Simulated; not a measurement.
# Br2Pt4, PBE: a self-consistent calculation at fixed positions

Program: an electronic-structure code (development build), plane waves with its own PAW datasets. The cell is a known structure type with other elements put in, then strained and with its atoms displaced. It was generated, and needn't be a real material.

## Input

Lengths are in Å, energies in eV and positions fractional. Keys for the starting density, mixing and convergence are left out.

```yaml
crystal:
  lattice:
    - [-0.049715, 3.857851, 3.843233]
    - [3.729892, 0.170527, 3.622992]
    - [3.865351, 3.773069, 0.035068]
  atoms:
    - { symbol: Br, position: [0.980452, 0.005681, 0.969639] }
    - { symbol: Br, position: [0.282458, 0.252049, 0.228467] }
    - { symbol: Pt, position: [0.632872, 0.62904, 0.635549] }
    - { symbol: Pt, position: [0.172876, 0.639994, 0.598489] }
    - { symbol: Pt, position: [0.608866, 0.608742, 0.11069] }
    - { symbol: Pt, position: [0.631635, 0.122226, 0.632332] }
kpoints:
  mp_grid: { grid: [4, 4, 4], shift: [0.0, 0.5, 0.5] }
magnetization:
  spin_polarized: false
scf:
  occupations: { method: fermi_dirac }
  lower_state_search: "off"
hamiltonian:
  pseudopotentials: { kind: paw }
  xc: pbe
basis:
  ecutwfc: 420
```

## Result

- Free energy: -55653.2582 eV per cell, -9275.5430 eV per atom (its zero depends on the PAW datasets)
- Energy extrapolated to zero smearing: -55653.1338 eV per cell
- Valence electrons: 86
- k-points at the start of the run: 32
- Spin: not polarised

Electrons near each atom are the smooth valence density's integral over a sphere (radii in Å: Br 1.40, Pt 1.40). The spheres may overlap, only waves up to 11 Å⁻¹ are summed, and the values aren't ionic charges.

| Atom | Electrons |
|---|---|
| Br 1 | 5.98 |
| Br 2 | 6.00 |
| Pt 3 | 17.11 |
| Pt 4 | 17.01 |
| Pt 5 | 17.13 |
| Pt 6 | 17.18 |

Long-wave Fourier components of the smooth valence density, as its integral over the cell times exp(-iG·r), in electrons:

| h k l | d, Å | Re | Im |
|---|---|---|---|
| 1 0 0 | 4.473 | -19.8 | 13.3 |
| 1 1 1 | 4.395 | -13.1 | -14.8 |
| 0 0 1 | 4.334 | -14.2 | 16.3 |
| 0 1 0 | 4.132 | -14.5 | 14.9 |
| 0 1 1 | 3.818 | -2.37 | -0.01 |
| 1 0 1 | 3.723 | -3.49 | 1.18 |
| 1 1 0 | 3.706 | 6.90 | 0.47 |
| 1 0 -1 | 2.729 | 5.36 | 3.70 |
| 2 1 1 | 2.722 | 4.96 | 9.81 |
| 1 1 2 | 2.700 | 5.00 | -2.19 |
| 1 -1 0 | 2.632 | 4.28 | 2.27 |
| 1 2 1 | 2.595 | 2.96 | 2.98 |
| 0 1 -1 | 2.540 | 3.49 | -3.34 |
| 0 1 2 | 2.324 | 9.52 | 15.4 |

This state isn't known to be the ground state.
